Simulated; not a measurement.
# Mn4As8H4, a composed functional +U: a self-consistent calculation at fixed positions

Program: an electronic-structure code (development build), plane waves with its own PAW datasets. The cell is a known structure type with other elements put in, at an estimated volume. It was generated, and needn't be a real material.

## Input

Lengths are in Å, energies in eV and positions fractional. Keys for the starting density, mixing and convergence are left out.

```yaml
crystal:
  lattice:
    - [6.4061469, 0.0, 0.0]
    - [0.0, 6.37353648, 0.0]
    - [-2.64437155, 0.0, 5.8348966]
  atoms:
    - { symbol: Mn, position: [0.76316, 0.01033, 0.75464] }
    - { symbol: Mn, position: [0.23684, 0.51033, 0.74536] }
    - { symbol: Mn, position: [0.23684, 0.98967, 0.24536] }
    - { symbol: Mn, position: [0.76316, 0.48967, 0.25464] }
    - { symbol: As, position: [0.8752, 0.1256, 0.1206] }
    - { symbol: As, position: [0.1248, 0.6256, 0.3794] }
    - { symbol: As, position: [0.1248, 0.8744, 0.8794] }
    - { symbol: As, position: [0.8752, 0.3744, 0.6206] }
    - { symbol: As, position: [0.3749, 0.1238, 0.6279] }
    - { symbol: As, position: [0.6251, 0.6238, 0.8721] }
    - { symbol: As, position: [0.6251, 0.8762, 0.3721] }
    - { symbol: As, position: [0.3749, 0.3762, 0.1279] }
    - { symbol: H, position: [0.284, 0.027, 0.725] }
    - { symbol: H, position: [0.716, 0.527, 0.775] }
    - { symbol: H, position: [0.716, 0.973, 0.275] }
    - { symbol: H, position: [0.284, 0.473, 0.225] }
kpoints:
  mp_grid: { grid: [3, 3, 3], shift: [0.5, 0.5, 0.5] }
magnetization:
  spin_polarized: false
scf:
  occupations: { method: fermi_dirac }
  lower_state_search: "off"
hamiltonian:
  pseudopotentials: { kind: paw }
  xc: { exchange: b88, correlation: vwn5 }
  hubbard:
    projectors: all-electron-ortho-atomic
    sites: [{ species: Mn, l: d, u_eff: 2.85 }]
basis:
  ecutwfc: 420
```

## Result

- Free energy: -55003.3574 eV per cell, -3437.7098 eV per atom (its zero depends on the PAW datasets)
- Energy extrapolated to zero smearing: -55003.2910 eV per cell
- Valence electrons: 184
- k-points at the start of the run: 10
- Spin: not polarised

Electrons near each atom are the smooth valence density's integral over a sphere (radii in Å: Mn 1.40, As 1.40, H 0.66). The spheres may overlap, only waves up to 11 Å⁻¹ are summed, and the values aren't ionic charges.

| Atom | Electrons |
|---|---|
| Mn 1 | 14.92 |
| Mn 2 | 14.92 |
| Mn 3 | 14.92 |
| Mn 4 | 14.92 |
| As 5 | 14.18 |
| As 6 | 14.18 |
| As 7 | 14.18 |
| As 8 | 14.18 |
| As 9 | 14.67 |
| As 10 | 14.67 |
| As 11 | 14.67 |
| As 12 | 14.67 |
| H 13 | 1.11 |
| H 14 | 1.11 |
| H 15 | 1.11 |
| H 16 | 1.11 |

Eigenvalues of the Hubbard occupation matrices (for one spin):

- Mn 1 3d: 0.27 0.46 0.60 0.82 0.87
- Mn 2 3d: 0.27 0.46 0.60 0.82 0.87
- Mn 3 3d: 0.27 0.46 0.60 0.82 0.87
- Mn 4 3d: 0.27 0.46 0.60 0.82 0.87

Long-wave Fourier components of the smooth valence density, as its integral over the cell times exp(-iG·r), in electrons:

| h k l | d, Å | Re | Im |
|---|---|---|---|
| 1 0 0 | 5.835 | 3.70 | 0.00 |
| 0 1 1 | 4.304 | 1.72 | 0.00 |
| 0 1 -1 | 4.304 | 1.72 | 0.00 |
| 1 1 0 | 4.304 | 2.80 | 0.00 |
| 1 -1 0 | 4.304 | -2.80 | 0.00 |
| 1 1 -1 | 4.113 | 46.2 | 0.00 |
| 1 -1 -1 | 4.113 | 46.2 | 0.00 |
| 1 0 -2 | 3.188 | 3.39 | 0.00 |
| 0 2 0 | 3.187 | 45.7 | 0.00 |
| 1 1 1 | 3.048 | 18.1 | 0.00 |
| 1 -1 1 | 3.048 | 18.1 | 0.00 |
| 0 0 2 | 2.917 | -43.1 | 0.00 |
| 2 0 0 | 2.917 | -43.1 | 0.00 |
| 1 1 -2 | 2.852 | -0.44 | 0.00 |

This state isn't known to be the ground state.
